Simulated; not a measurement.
# C4B4Tb2, r2SCAN: a self-consistent calculation at fixed positions

Program: an electronic-structure code (development build), plane waves with its own PAW datasets. The cell is a slab in vacuum. It was generated, and needn't be a real material.

## Input

Lengths are in Å, energies in eV and positions fractional. Keys for the starting density, mixing and convergence are left out.

```yaml
crystal:
  lattice:
    - [6.604613, 0.0, 0.0]
    - [-0.016607, 5.555387, 0.0]
    - [0.0, 0.0, 19.59195008]
  atoms:
    - { symbol: C, position: [0.393033, 0.154484, 0.44670164] }
    - { symbol: C, position: [0.025587, 0.342043, 0.51545451] }
    - { symbol: C, position: [0.898137, 0.852443, 0.54488956] }
    - { symbol: C, position: [0.251444, 0.651785, 0.45982277] }
    - { symbol: B, position: [0.230277, 0.352435, 0.46996509] }
    - { symbol: B, position: [0.871105, 0.131982, 0.54340248] }
    - { symbol: B, position: [0.019549, 0.655146, 0.51675078] }
    - { symbol: B, position: [0.368043, 0.878343, 0.43385166] }
    - { symbol: Tb, position: [0.278013, 0.019531, 0.56614834] }
    - { symbol: Tb, position: [0.626983, 0.521701, 0.49173913] }
kpoints:
  mp_grid: { grid: [3, 3, 1], shift: [0.0, 0.5, 0.0] }
magnetization:
  spin_polarized: false
scf:
  occupations: { method: fermi_dirac }
hamiltonian:
  pseudopotentials: { kind: paw }
  xc: r2scan
efield:
  axis: 3
  dipole_correction: true
basis:
  ecutwfc: 500
```

## Result

- Free energy: -21530.3411 eV per cell, -2153.0341 eV per atom (its zero depends on the PAW datasets)
- Energy extrapolated to zero smearing: -21530.1798 eV per cell
- Valence electrons: 66
- k-points at the start of the run: 5
- Spin: not polarised

Electrons near each atom are the smooth valence density's integral over a sphere (radii in Å: C 1.06, B 1.15, Tb 1.40). The spheres may overlap, only waves up to 11 Å⁻¹ are summed, and the values aren't ionic charges.

| Atom | Electrons |
|---|---|
| C 1 | 3.91 |
| C 2 | 3.99 |
| C 3 | 4.03 |
| C 4 | 3.92 |
| B 5 | 3.35 |
| B 6 | 3.01 |
| B 7 | 3.26 |
| B 8 | 3.13 |
| Tb 9 | 16.81 |
| Tb 10 | 16.70 |

Long-wave Fourier components of the smooth valence density, as its integral over the cell times exp(-iG·r), in electrons:

| h k l | d, Å | Re | Im |
|---|---|---|---|
| 0 0 1 | 19.592 | -62.5 | 5.03 |
| 0 0 2 | 9.796 | 52.8 | -8.77 |
| 1 0 0 | 6.605 | -7.83 | -11.5 |
| 0 0 3 | 6.531 | -39.3 | 10.4 |
| 1 0 1 | 6.258 | 10.4 | 12.8 |
| 1 0 -1 | 6.258 | 4.46 | 6.78 |
| 0 1 0 | 5.555 | 0.88 | -0.14 |
| 1 0 2 | 5.476 | -11.7 | -10.6 |
| 1 0 -2 | 5.476 | -1.13 | 0.52 |
| 0 1 1 | 5.345 | 1.30 | 7.08 |
| 0 1 -1 | 5.345 | 0.07 | -6.99 |
| 0 0 4 | 4.898 | 25.1 | -9.65 |
| 0 1 2 | 4.832 | -6.02 | -12.5 |
| 0 1 -2 | 4.832 | -3.86 | 12.9 |

This state isn't known to be the ground state.
